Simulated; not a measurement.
# S4Nb2Na2, PBE with spin-orbit coupling: a self-consistent calculation at fixed positions

Program: an electronic-structure code (development build), plane waves with its own PAW datasets. The cell matches entry 1538424 of the Crystallography Open Database, at 1.017 times its volume per atom.

## Input

Lengths are in Å, energies in eV and positions fractional. Keys for the starting density, mixing and convergence are left out.

```yaml
crystal:
  lattice:
    - [1.692707, 2.931854, 0.0]
    - [-1.692707, 2.931854, 0.0]
    - [0.0, 0.0, 14.60375]
  atoms:
    - { symbol: S, position: [0.3333, 0.3334, 0.142] }
    - { symbol: S, position: [0.6666, 0.6667, 0.642] }
    - { symbol: S, position: [0.3333, 0.3334, 0.358] }
    - { symbol: S, position: [0.6667, 0.6667, 0.858] }
    - { symbol: Nb, position: [0.0, 0.0, 0.25], spin: 1, spin_axis: [0.0, 0.0, 1.0] }
    - { symbol: Nb, position: [0.0, 0.0, 0.75], spin: 1, spin_axis: [0.0, 0.0, 1.0] }
    - { symbol: Na, position: [0.0, 0.0, 0.0] }
    - { symbol: Na, position: [0.0, 0.0, 0.5] }
kpoints:
  mp_grid: { grid: [6, 6, 2], shift: [0.0, 0.0, 0.5] }
magnetization:
  noncollinear: true
  spin_orbit: true
scf:
  occupations: { method: fermi_dirac }
hamiltonian:
  pseudopotentials: { kind: paw_fr }
  xc: pbe
basis:
  ecutwfc: 420
```

## Result

- Free energy: -15697.6303 eV per cell, -1962.2038 eV per atom (its zero depends on the PAW datasets)
- Energy extrapolated to zero smearing: -15697.6279 eV per cell
- Valence electrons: 68
- k-points at the start of the run: 42
- Spin: spinor wavefunctions, with every site's spin moment under 0.01 μB

Electrons near each atom are the smooth valence density's integral over a sphere (radii in Å: S 1.32, Nb 1.40, Na 1.40). The spheres may overlap, only waves up to 11 Å⁻¹ are summed, and the values aren't ionic charges.

| Atom | Electrons |
|---|---|
| S 1 | 5.51 |
| S 2 | 5.51 |
| S 3 | 5.51 |
| S 4 | 5.51 |
| Nb 5 | 11.42 |
| Nb 6 | 11.42 |
| Na 7 | 8.33 |
| Na 8 | 8.33 |

Long-wave Fourier components of the smooth valence density, as its integral over the cell times exp(-iG·r), in electrons:

| h k l | d, Å | Re | Im |
|---|---|---|---|
| 0 0 2 | 7.302 | -10.7 | 0.00 |
| 0 0 4 | 3.651 | 17.7 | 0.00 |
| 0 1 0 | 2.932 | 21.3 | 0.00 |
| 1 0 0 | 2.932 | 21.3 | 0.00 |
| 1 1 0 | 2.932 | 21.3 | 0.00 |
| 0 1 1 | 2.874 | -6.56 | 0.00 |
| 0 1 -1 | 2.874 | 6.56 | 0.00 |
| 1 0 1 | 2.874 | -6.56 | 0.00 |
| 1 0 -1 | 2.874 | 6.57 | 0.00 |
| 1 1 1 | 2.874 | 6.56 | 0.00 |
| 1 1 -1 | 2.874 | -6.57 | 0.00 |
| 0 1 2 | 2.721 | 1.70 | 0.00 |
| 0 1 -2 | 2.721 | 1.70 | 0.00 |
| 1 0 2 | 2.721 | 1.70 | 0.00 |

This state isn't known to be the ground state.
